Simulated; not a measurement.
# Sr2B4Ir3, r2SCAN: a self-consistent calculation at fixed positions

Program: an electronic-structure code (development build), plane waves with its own PAW datasets. The cell is a crystal's, with a point defect. It was generated, and needn't be a real material.

## Input

Lengths are in Å, energies in eV and positions fractional. Keys for the starting density, mixing and convergence are left out.

```yaml
crystal:
  lattice:
    - [0.024197, 4.696232, 2.922538]
    - [0.193083, -4.74173, 2.993528]
    - [5.073872, -0.073538, -2.764745]
  atoms:
    - { symbol: Sr, position: [0.990896, 0.982352, 0.97759] }
    - { symbol: Sr, position: [0.81382, 0.317798, 0.539419] }
    - { symbol: B, position: [0.333062, 0.666224, 0.064851] }
    - { symbol: B, position: [0.627199, 0.348945, 0.00763] }
    - { symbol: B, position: [0.515015, 0.605835, 0.54063] }
    - { symbol: B, position: [0.054168, 0.933068, 0.461203] }
    - { symbol: Ir, position: [0.354506, 0.337573, 0.694702] }
    - { symbol: Ir, position: [0.646437, 0.641135, 0.255672] }
    - { symbol: Ir, position: [0.458096, 0.898417, 0.748557] }
kpoints:
  mp_grid: { grid: [4, 4, 4], shift: [0.0, 0.0, 0.0] }
magnetization:
  spin_polarized: false
scf:
  occupations: { method: cold, width: 0.0136 }
  lower_state_search: "off"
hamiltonian:
  pseudopotentials: { kind: paw }
  xc: r2scan
basis:
  ecutwfc: 500
```

## Result

- Free energy: -43582.3967 eV per cell, -4842.4885 eV per atom (its zero depends on the PAW datasets)
- Energy extrapolated to zero smearing: -43582.3966 eV per cell
- Valence electrons: 83
- k-points at the start of the run: 36
- Spin: not polarised

Electrons near each atom are the smooth valence density's integral over a sphere (radii in Å: Sr 1.40, B 1.15, Ir 1.40). The spheres may overlap, only waves up to 11 Å⁻¹ are summed, and the values aren't ionic charges.

| Atom | Electrons |
|---|---|
| Sr 1 | 8.21 |
| Sr 2 | 8.21 |
| B 3 | 2.83 |
| B 4 | 3.31 |
| B 5 | 3.55 |
| B 6 | 3.14 |
| Ir 7 | 16.65 |
| Ir 8 | 16.98 |
| Ir 9 | 16.20 |

Long-wave Fourier components of the smooth valence density, as its integral over the cell times exp(-iG·r), in electrons:

| h k l | d, Å | Re | Im |
|---|---|---|---|
| 0 0 1 | 5.170 | -5.40 | 15.1 |
| 1 -1 0 | 4.716 | 16.3 | 1.97 |
| 0 1 0 | 4.679 | -2.79 | 3.83 |
| 1 0 0 | 4.560 | -22.4 | 2.39 |
| 1 0 -1 | 4.409 | -16.3 | 9.26 |
| 0 1 -1 | 4.387 | -5.42 | -4.40 |
| 1 -1 -1 | 3.548 | 6.37 | 11.8 |
| 1 -1 1 | 3.424 | -0.66 | -11.2 |
| 0 1 1 | 2.959 | 17.7 | 15.0 |
| 1 1 -1 | 2.952 | 12.4 | 8.65 |
| 1 0 1 | 2.892 | 19.3 | -9.39 |
| 1 0 -2 | 2.777 | 26.8 | -1.23 |
| 0 1 -2 | 2.741 | 10.1 | -14.5 |
| 1 -2 0 | 2.740 | -6.41 | 3.20 |

This state isn't known to be the ground state.
